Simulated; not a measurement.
# Si8Li4Ca3Y, a composed functional: a self-consistent calculation at fixed positions

Program: an electronic-structure code (development build), plane waves with its own PAW datasets. The cell is a crystal's, with a point defect. It was generated, and needn't be a real material.

## Input

Lengths are in Å, energies in eV and positions fractional. Keys for the starting density, mixing and convergence are left out.

```yaml
crystal:
  lattice:
    - [8.014415, 0.006735, 0.009016]
    - [0.003207, 3.822843, -0.020414]
    - [0.012077, -0.057429, 10.693357]
  atoms:
    - { symbol: Si, position: [0.2292, 0.255149, 0.429757] }
    - { symbol: Si, position: [0.263348, 0.76182, 0.924247] }
    - { symbol: Si, position: [0.737667, 0.249954, 0.067097] }
    - { symbol: Si, position: [0.77251, 0.737172, 0.567507] }
    - { symbol: Li, position: [0.001306, 0.258168, 0.617381] }
    - { symbol: Li, position: [0.500137, 0.751871, 0.11368] }
    - { symbol: Li, position: [0.489955, 0.245417, 0.881299] }
    - { symbol: Li, position: [0.004922, 0.754665, 0.389356] }
    - { symbol: Si, position: [0.660514, 0.259, 0.671944] }
    - { symbol: Si, position: [0.833892, 0.745469, 0.17499] }
    - { symbol: Si, position: [0.162206, 0.247622, 0.825812] }
    - { symbol: Si, position: [0.33514, 0.748043, 0.327679] }
    - { symbol: Ca, position: [0.138326, 0.238721, 0.136416] }
    - { symbol: Ca, position: [0.361876, 0.743843, 0.637439] }
    - { symbol: "Y", position: [0.634683, 0.249956, 0.363422] }
    - { symbol: Ca, position: [0.862491, 0.749881, 0.86324] }
kpoints:
  mp_grid: { grid: [3, 5, 2], shift: [0.5, 0.0, 0.5] }
magnetization:
  spin_polarized: false
scf:
  occupations: { method: cold, width: 0.1143 }
  lower_state_search: "off"
hamiltonian:
  pseudopotentials: { kind: paw }
  xc: { exchange: r2scan, correlation: pbe }
basis:
  ecutwfc: 500
```

## Result

- Free energy: -15266.3926 eV per cell, -954.1495 eV per atom (its zero depends on the PAW datasets)
- Energy extrapolated to zero smearing: -15266.3917 eV per cell
- Valence electrons: 85
- k-points at the start of the run: 15
- Spin: not polarised

Electrons near each atom are the smooth valence density's integral over a sphere (radii in Å: Si 1.40, Li 1.40, Ca 1.40, Y 1.40). The spheres may overlap, only waves up to 11 Å⁻¹ are summed, and the values aren't ionic charges.

| Atom | Electrons |
|---|---|
| Si 1 | 3.42 |
| Si 2 | 3.46 |
| Si 3 | 3.40 |
| Si 4 | 3.40 |
| Li 5 | 2.79 |
| Li 6 | 2.74 |
| Li 7 | 2.77 |
| Li 8 | 2.79 |
| Si 9 | 3.39 |
| Si 10 | 3.42 |
| Si 11 | 3.47 |
| Si 12 | 3.44 |
| Ca 13 | 8.39 |
| Ca 14 | 8.41 |
| Y 15 | 8.72 |
| Ca 16 | 8.40 |

Long-wave Fourier components of the smooth valence density, as its integral over the cell times exp(-iG·r), in electrons:

| h k l | d, Å | Re | Im |
|---|---|---|---|
| 0 0 1 | 10.693 | -0.69 | -0.29 |
| 1 0 0 | 8.014 | -0.25 | 0.05 |
| 1 0 1 | 6.420 | 9.12 | 0.18 |
| 1 0 -1 | 6.406 | 8.13 | -0.57 |
| 0 0 2 | 5.346 | -2.81 | 0.57 |
| 1 0 2 | 4.452 | -7.93 | 0.10 |
| 1 0 -2 | 4.443 | 8.57 | 0.43 |
| 2 0 0 | 4.007 | -6.90 | 0.03 |
| 0 1 0 | 3.823 | 0.01 | 0.12 |
| 2 0 1 | 3.755 | -15.3 | 0.32 |
| 2 0 -1 | 3.750 | 14.7 | 0.27 |
| 0 1 -1 | 3.612 | 11.2 | 0.44 |
| 0 1 1 | 3.587 | -9.30 | -0.77 |
| 0 0 3 | 3.564 | -0.36 | -0.20 |

This state isn't known to be the ground state.
